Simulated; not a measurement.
# O2, r2SCAN: a self-consistent calculation at fixed positions

Program: an electronic-structure code (development build), plane waves with its own PAW datasets. The system is an isolated atom, molecule or cluster in a periodic box.

## Input

Lengths are in Å, energies in eV and positions fractional. Keys for the starting density, mixing and convergence are left out.

```yaml
crystal:
  lattice:
    - [11.414231, 0.0, 0.0]
    - [0.0, 9.792168, 0.0]
    - [0.0, 0.0, 10.150021]
  atoms:
    - { symbol: O, position: [0.044792, 0.299357, 0.095822] }
    - { symbol: O, position: [0.131113, 0.354331, 0.113765] }
kpoints:
  mp_grid: { grid: [1, 1, 1], shift: [0.0, 0.0, 0.0] }
magnetization:
  spin_polarized: false
scf:
  occupations: { method: fermi_dirac }
  lower_state_search: "off"
hamiltonian:
  pseudopotentials: { kind: paw }
  xc: r2scan
basis:
  ecutwfc: 500
```

## Result

- Free energy: -1130.3302 eV per cell, -565.1651 eV per atom (its zero depends on the PAW datasets)
- Energy extrapolated to zero smearing: -1130.1916 eV per cell
- Valence electrons: 12
- k-points at the start of the run: 1
- Spin: not polarised

Electrons near each atom are the smooth valence density's integral over a sphere (radii in Å: O 0.95). The spheres may overlap, only waves up to 11 Å⁻¹ are summed, and the values aren't ionic charges.

| Atom | Electrons |
|---|---|
| O 1 | 6.16 |
| O 2 | 6.16 |

Long-wave Fourier components of the smooth valence density, as its integral over the cell times exp(-iG·r), in electrons:

| h k l | d, Å | Re | Im |
|---|---|---|---|
| 1 0 0 | 11.414 | 9.58 | -5.90 |
| 0 0 1 | 10.150 | 9.17 | -7.10 |
| 0 1 0 | 9.792 | -5.30 | -10.1 |
| 1 0 1 | 7.585 | 3.77 | -10.0 |
| 1 0 -1 | 7.585 | 11.0 | 1.17 |
| 1 1 0 | 7.432 | -8.74 | -5.18 |
| 1 -1 0 | 7.432 | 0.78 | 11.2 |
| 0 1 1 | 7.047 | -9.93 | -4.55 |
| 0 1 -1 | 7.047 | 1.95 | -11.0 |
| 1 1 1 | 5.996 | -9.48 | 1.17 |
| 1 1 -1 | 5.996 | -3.72 | -9.39 |
| 1 -1 1 | 5.996 | 7.20 | 8.07 |
| 1 -1 -1 | 5.996 | -6.07 | 9.10 |
| 2 0 0 | 5.707 | 4.14 | -8.24 |

This state isn't known to be the ground state.
